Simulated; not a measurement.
# Sn4O8, r2SCAN: a self-consistent calculation at fixed positions

Program: an electronic-structure code (development build), plane waves with its own PAW datasets. The cell is strained, with displaced atoms. It was generated, and needn't be a real material.

## Input

Lengths are in Å, energies in eV and positions fractional. Keys for the starting density, mixing and convergence are left out.

```yaml
crystal:
  lattice:
    - [4.798276, 0.068865, 0.145358]
    - [0.068865, 4.774507, 0.187457]
    - [0.195518, 0.252144, 6.536915]
  atoms:
    - { symbol: Sn, position: [0.00077, 0.016757, 0.999097] }
    - { symbol: Sn, position: [0.010725, 0.988401, 0.50855] }
    - { symbol: Sn, position: [0.516484, 0.51445, 0.269184] }
    - { symbol: Sn, position: [0.505296, 0.50704, 0.745711] }
    - { symbol: O, position: [0.306507, 0.318662, 0.974623] }
    - { symbol: O, position: [0.315437, 0.29739, 0.494213] }
    - { symbol: O, position: [0.234242, 0.808655, 0.256334] }
    - { symbol: O, position: [0.201275, 0.817606, 0.760917] }
    - { symbol: O, position: [0.738701, 0.701997, 0.990135] }
    - { symbol: O, position: [0.697019, 0.690512, 0.482225] }
    - { symbol: O, position: [0.825962, 0.200948, 0.249765] }
    - { symbol: O, position: [0.802958, 0.184558, 0.73612] }
kpoints:
  mp_grid: { grid: [4, 4, 3], shift: [0.0, 0.0, 0.5] }
magnetization:
  spin_polarized: false
scf:
  occupations: { method: gaussian, width: 0.0104 }
  lower_state_search: "off"
hamiltonian:
  pseudopotentials: { kind: paw }
  xc: r2scan
basis:
  ecutwfc: 500
```

## Result

- Free energy: -28703.0412 eV per cell, -2391.9201 eV per atom (its zero depends on the PAW datasets)
- Energy extrapolated to zero smearing: -28703.0412 eV per cell
- Valence electrons: 104
- k-points at the start of the run: 26
- Spin: not polarised

Electrons near each atom are the smooth valence density's integral over a sphere (radii in Å: Sn 1.40, O 0.95). The spheres may overlap, only waves up to 11 Å⁻¹ are summed, and the values aren't ionic charges.

| Atom | Electrons |
|---|---|
| Sn 1 | 12.55 |
| Sn 2 | 12.51 |
| Sn 3 | 12.81 |
| Sn 4 | 12.63 |
| O 5 | 5.78 |
| O 6 | 5.79 |
| O 7 | 5.79 |
| O 8 | 5.81 |
| O 9 | 5.72 |
| O 10 | 5.83 |
| O 11 | 5.77 |
| O 12 | 5.80 |

Long-wave Fourier components of the smooth valence density, as its integral over the cell times exp(-iG·r), in electrons:

| h k l | d, Å | Re | Im |
|---|---|---|---|
| 0 0 1 | 6.513 | -2.07 | 1.17 |
| 1 0 0 | 4.791 | 0.24 | 0.48 |
| 0 1 0 | 4.763 | 0.51 | 1.02 |
| 0 1 1 | 3.993 | 2.17 | 0.27 |
| 1 0 1 | 3.972 | 4.06 | 0.95 |
| 1 0 -1 | 3.756 | 1.95 | -0.59 |
| 0 1 -1 | 3.712 | -0.15 | -1.81 |
| 1 1 0 | 3.421 | 38.6 | -3.89 |
| 1 -1 0 | 3.336 | 38.6 | -0.53 |
| 0 0 2 | 3.257 | -0.08 | 4.47 |
| 1 1 1 | 3.157 | -5.54 | 1.39 |
| 1 -1 -1 | 2.985 | -2.02 | 0.14 |
| 1 -1 1 | 2.954 | -0.08 | 2.95 |
| 1 1 -1 | 2.915 | 1.29 | 0.23 |

This state isn't known to be the ground state.
